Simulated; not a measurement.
# RuC4N4, LC-ωPBE: a self-consistent calculation at fixed positions

Program: an electronic-structure code (development build), plane waves with its own PAW datasets. The system is an isolated atom, molecule or cluster in a periodic box.

## Input

Lengths are in Å, energies in eV and positions fractional. Keys for the starting density, mixing and convergence are left out.

```yaml
crystal:
  lattice:
    - [13.136123, 0.0, 0.0]
    - [0.0, 13.136123, 0.0]
    - [0.0, 0.0, 13.136123]
  atoms:
    - { symbol: Ru, position: [0.5, 0.5, 0.5] }
    - { symbol: C, position: [0.588900094, 0.588900094, 0.588900094] }
    - { symbol: "N", position: [0.639883653, 0.639883653, 0.639883653] }
    - { symbol: C, position: [0.588900094, 0.411099906, 0.411099906] }
    - { symbol: "N", position: [0.639883653, 0.360116347, 0.360116347] }
    - { symbol: C, position: [0.411099906, 0.588900094, 0.411099906] }
    - { symbol: "N", position: [0.360116347, 0.639883653, 0.360116347] }
    - { symbol: C, position: [0.411099906, 0.411099906, 0.588900094] }
    - { symbol: "N", position: [0.360116347, 0.360116347, 0.639883653] }
kpoints:
  mp_grid: { grid: [1, 1, 1], shift: [0, 0, 0] }
magnetization:
  spin_polarized: false
scf:
  occupations: { method: fermi_dirac }
hamiltonian:
  pseudopotentials: { kind: paw }
  xc: lc_wpbe
basis:
  ecutwfc: 420
```

## Result

- Free energy: -8409.4044 eV per cell, -934.3783 eV per atom (its zero depends on the PAW datasets)
- Valence electrons: 52
- k-points at the start of the run: 1
- Spin: not polarised

Electrons near each atom are the smooth valence density's integral over a sphere (radii in Å: Ru 1.40, C 1.06, N 1.02). The spheres may overlap, only waves up to 11 Å⁻¹ are summed, and the values aren't ionic charges.

| Atom | Electrons |
|---|---|
| Ru 1 | 15.20 |
| C 2 | 4.67 |
| N 3 | 5.19 |
| C 4 | 4.67 |
| N 5 | 5.19 |
| C 6 | 4.67 |
| N 7 | 5.19 |
| C 8 | 4.67 |
| N 9 | 5.19 |

Long-wave Fourier components of the smooth valence density, as its integral over the cell times exp(-iG·r), in electrons:

| h k l | d, Å | Re | Im |
|---|---|---|---|
| 0 0 1 | 13.136 | -40.8 | 0.00 |
| 0 1 0 | 13.136 | -40.8 | 0.00 |
| 1 0 0 | 13.136 | -40.8 | 0.00 |
| 0 1 1 | 9.289 | 33.2 | 0.00 |
| 0 1 -1 | 9.289 | 33.2 | 0.00 |
| 1 0 1 | 9.289 | 33.2 | 0.00 |
| 1 0 -1 | 9.289 | 33.2 | 0.00 |
| 1 1 0 | 9.289 | 33.2 | 0.00 |
| 1 -1 0 | 9.289 | 33.2 | 0.00 |
| 1 1 1 | 7.584 | -27.9 | -11.0 |
| 1 1 -1 | 7.584 | -27.9 | 11.0 |
| 1 -1 1 | 7.584 | -27.9 | 11.0 |
| 1 -1 -1 | 7.584 | -27.9 | -11.0 |
| 0 0 2 | 6.568 | 16.3 | 0.00 |

This state isn't known to be the ground state.
